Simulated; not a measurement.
# TiK2F6, B3LYP5: a self-consistent calculation at fixed positions

Program: an electronic-structure code (development build), plane waves with its own PAW datasets. The cell is a known structure type with other elements put in, at an estimated volume. It was generated, and needn't be a real material.

## Input

Lengths are in Å, energies in eV and positions fractional. Keys for the starting density, mixing and convergence are left out.

```yaml
crystal:
  lattice:
    - [6.042581, 0.0, 0.0]
    - [-3.021291, 5.233033, 0.0]
    - [0.0, 0.0, 4.866743]
  atoms:
    - { symbol: Ti, position: [0.0, 0.0, 0.0] }
    - { symbol: K, position: [0.6667, 0.3333, 0.3072] }
    - { symbol: K, position: [0.3333, 0.6667, 0.6928] }
    - { symbol: F, position: [0.144, 0.856, 0.2083] }
    - { symbol: F, position: [0.144, 0.288, 0.2083] }
    - { symbol: F, position: [0.712, 0.856, 0.2083] }
    - { symbol: F, position: [0.856, 0.144, 0.7917] }
    - { symbol: F, position: [0.288, 0.144, 0.7917] }
    - { symbol: F, position: [0.856, 0.712, 0.7917] }
kpoints:
  mp_grid: { grid: [2, 2, 3], shift: [0, 0, 0] }
magnetization:
  spin_polarized: false
scf:
  occupations: { method: fermi_dirac, width: 0.1039 }
hamiltonian:
  pseudopotentials: { kind: paw }
  xc: b3lyp5
basis:
  ecutwfc: 420
```

## Result

The hybrid ran on the mesh above. Its free energy and density were then corrected to a 4×4×4 mesh, by adding the change that a BLYP run showed between the two meshes.

- Free energy: -10459.4456 eV per cell, -1162.1606 eV per atom (its zero depends on the PAW datasets)
- Valence electrons: 72
- k-points at the start of the run: 6
- Spin: not polarised

Electrons near each atom are the smooth valence density's integral over a sphere (radii in Å: Ti 1.40, K 1.40, F 0.96). The spheres may overlap, only waves up to 11 Å⁻¹ are summed, and the values aren't ionic charges.

| Atom | Electrons |
|---|---|
| Ti 1 | 13.16 |
| K 2 | 7.77 |
| K 3 | 7.77 |
| F 4 | 6.78 |
| F 5 | 6.78 |
| F 6 | 6.78 |
| F 7 | 6.78 |
| F 8 | 6.78 |
| F 9 | 6.78 |

Long-wave Fourier components of the smooth valence density, as its integral over the cell times exp(-iG·r), in electrons:

| h k l | d, Å | Re | Im |
|---|---|---|---|
| 0 1 0 | 5.233 | 15.6 | 0.00 |
| 1 0 0 | 5.233 | 15.6 | 0.00 |
| 1 -1 0 | 5.233 | 15.6 | 0.00 |
| 0 0 1 | 4.867 | 14.5 | 0.00 |
| 0 1 1 | 3.564 | 10.6 | 0.00 |
| 0 1 -1 | 3.564 | 15.4 | 0.00 |
| 1 0 1 | 3.564 | 15.4 | 0.00 |
| 1 0 -1 | 3.564 | 10.6 | 0.00 |
| 1 -1 1 | 3.564 | 10.6 | 0.00 |
| 1 -1 -1 | 3.564 | 15.4 | 0.00 |
| 1 1 0 | 3.021 | 8.10 | 0.00 |
| 1 -2 0 | 3.021 | 8.10 | 0.00 |
| 2 -1 0 | 3.021 | 8.10 | 0.00 |
| 0 2 0 | 2.616 | -12.0 | 0.00 |

This state isn't known to be the ground state.
